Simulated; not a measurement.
# Fe2I4, a composed functional: a self-consistent calculation at fixed positions

Program: an electronic-structure code (development build), plane waves with its own PAW datasets. The cell is strained, with displaced atoms. It was generated, and needn't be a real material.

## Input

Lengths are in Å, energies in eV and positions fractional. Keys for the starting density, mixing and convergence are left out.

```yaml
crystal:
  lattice:
    - [6.148909, 3.59535, -0.005349]
    - [-2.046308, 3.589585, -0.010442]
    - [0.004255, -0.017688, 6.887293]
  atoms:
    - { symbol: Fe, position: [0.005488, 0.020024, 0.988667] }
    - { symbol: Fe, position: [0.499676, 0.465407, 0.033775] }
    - { symbol: I, position: [0.181664, 0.46595, 0.257109] }
    - { symbol: I, position: [0.64989, 0.951524, 0.247075] }
    - { symbol: I, position: [0.316677, 0.057645, 0.761946] }
    - { symbol: I, position: [0.821449, 0.49351, 0.780955] }
kpoints:
  mp_grid: { grid: [3, 4, 3], shift: [0.5, 0.0, 0.5] }
magnetization:
  spin_polarized: false
scf:
  occupations: { method: gaussian, width: 0.0296 }
  lower_state_search: "off"
hamiltonian:
  pseudopotentials: { kind: paw }
  xc: { exchange: r2scan, correlation: pbesol }
basis:
  ecutwfc: 500
```

## Result

- Free energy: -39129.7838 eV per cell, -6521.6306 eV per atom (its zero depends on the PAW datasets)
- Energy extrapolated to zero smearing: -39129.7838 eV per cell
- Valence electrons: 100
- k-points at the start of the run: 19
- Spin: not polarised

Electrons near each atom are the smooth valence density's integral over a sphere (radii in Å: Fe 1.40, I 1.40). The spheres may overlap, only waves up to 11 Å⁻¹ are summed, and the values aren't ionic charges.

| Atom | Electrons |
|---|---|
| Fe 1 | 15.00 |
| Fe 2 | 15.11 |
| I 3 | 15.08 |
| I 4 | 15.09 |
| I 5 | 15.09 |
| I 6 | 15.08 |

Long-wave Fourier components of the smooth valence density, as its integral over the cell times exp(-iG·r), in electrons:

| h k l | d, Å | Re | Im |
|---|---|---|---|
| 1 0 0 | 7.122 | -2.23 | -2.31 |
| 0 0 1 | 6.887 | 32.8 | -2.38 |
| 1 0 -1 | 4.955 | 1.54 | -4.84 |
| 1 0 1 | 4.947 | -0.37 | 8.26 |
| 0 1 0 | 4.132 | -0.90 | -8.41 |
| 1 1 0 | 3.591 | -4.68 | -1.99 |
| 2 0 0 | 3.561 | -1.27 | -2.92 |
| 1 -1 0 | 3.557 | 12.2 | -1.01 |
| 0 1 -1 | 3.551 | -5.39 | -7.57 |
| 0 1 1 | 3.535 | 4.77 | -1.28 |
| 0 0 2 | 3.444 | -20.8 | 3.24 |
| 1 1 -1 | 3.191 | -11.1 | -3.84 |
| 1 1 1 | 3.178 | 53.9 | -0.38 |
| 2 0 -1 | 3.165 | 55.4 | 6.57 |

This state isn't known to be the ground state.
